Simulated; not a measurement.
# Gd2Ge2Ti2, PBE +U: a self-consistent calculation at fixed positions

Program: an electronic-structure code (development build), plane waves with its own PAW datasets. The cell is strained, with displaced atoms. It was generated, and needn't be a real material.

## Input

Lengths are in Å, energies in eV and positions fractional. Keys for the starting density, mixing and convergence are left out.

```yaml
crystal:
  lattice:
    - [0.094953, 3.982922, 0.012347]
    - [4.150321, 0.094953, -0.032359]
    - [2.184056, 2.015503, -7.842173]
  atoms:
    - { symbol: Gd, position: [0.344467, 0.356541, 0.333381] }
    - { symbol: Gd, position: [0.642809, 0.643482, 0.655453] }
    - { symbol: Ge, position: [0.115234, 0.149996, 0.704602] }
    - { symbol: Ge, position: [0.880786, 0.843319, 0.287178] }
    - { symbol: Ti, position: [0.500533, 0.019351, 0.000451] }
    - { symbol: Ti, position: [0.9681, 0.496839, 0.996019] }
kpoints:
  mp_grid: { grid: [5, 5, 3], shift: [0.5, 0.0, 0.5] }
magnetization:
  spin_polarized: true
scf:
  occupations: { method: fermi_dirac }
hamiltonian:
  pseudopotentials: { kind: paw }
  xc: pbe
  hubbard:
    projectors: all-electron-ortho-atomic
    sites: [{ species: Gd, l: f, u_eff: 3.19 }]
basis:
  ecutwfc: 420
```

## Result

- Free energy: -32256.3197 eV per cell, -5376.0533 eV per atom (its zero depends on the PAW datasets)
- Energy extrapolated to zero smearing: -32256.2426 eV per cell
- Valence electrons: 88
- k-points at the start of the run: 38
- Spin: collinear
- Total spin moment of the cell: about 17.2 μB

Electrons near each atom are the smooth valence density's integral over a sphere (radii in Å: Gd 1.40, Ge 1.40, Ti 1.40). The spheres may overlap, only waves up to 11 Å⁻¹ are summed, and the values aren't ionic charges. The spin moments are the program's own, from other spheres that don't overlap.

| Atom | Electrons | Spin moment, μB |
|---|---|---|
| Gd 1 | 15.81 | 7.09 |
| Gd 2 | 15.79 | 7.10 |
| Ge 3 | 13.10 | -0.06 |
| Ge 4 | 13.13 | -0.06 |
| Ti 5 | 10.75 | 0.84 |
| Ti 6 | 10.77 | 0.92 |

Long-wave Fourier components of the smooth valence density, as its integral over the cell times exp(-iG·r), in electrons:

| h k l | d, Å | Re | Im |
|---|---|---|---|
| 0 0 1 | 7.831 | -2.04 | -0.54 |
| 0 1 1 | 4.024 | 5.81 | -1.13 |
| 0 1 0 | 3.993 | -3.24 | -0.99 |
| 0 0 2 | 3.916 | -12.9 | -1.39 |
| 1 0 0 | 3.863 | 1.29 | 1.38 |
| 1 0 1 | 3.851 | 0.59 | 1.69 |
| 0 1 2 | 3.272 | 3.25 | -1.36 |
| 0 1 -1 | 3.222 | 2.72 | -1.56 |
| 1 0 -1 | 3.175 | 4.69 | 1.68 |
| 1 0 2 | 3.155 | 1.40 | 3.05 |
| 1 1 1 | 2.941 | 24.5 | 1.77 |
| 1 -1 0 | 2.806 | 24.1 | -1.41 |
| 1 1 2 | 2.759 | -34.5 | -3.11 |
| 1 1 0 | 2.747 | -20.7 | -0.91 |

This state isn't known to be the ground state.
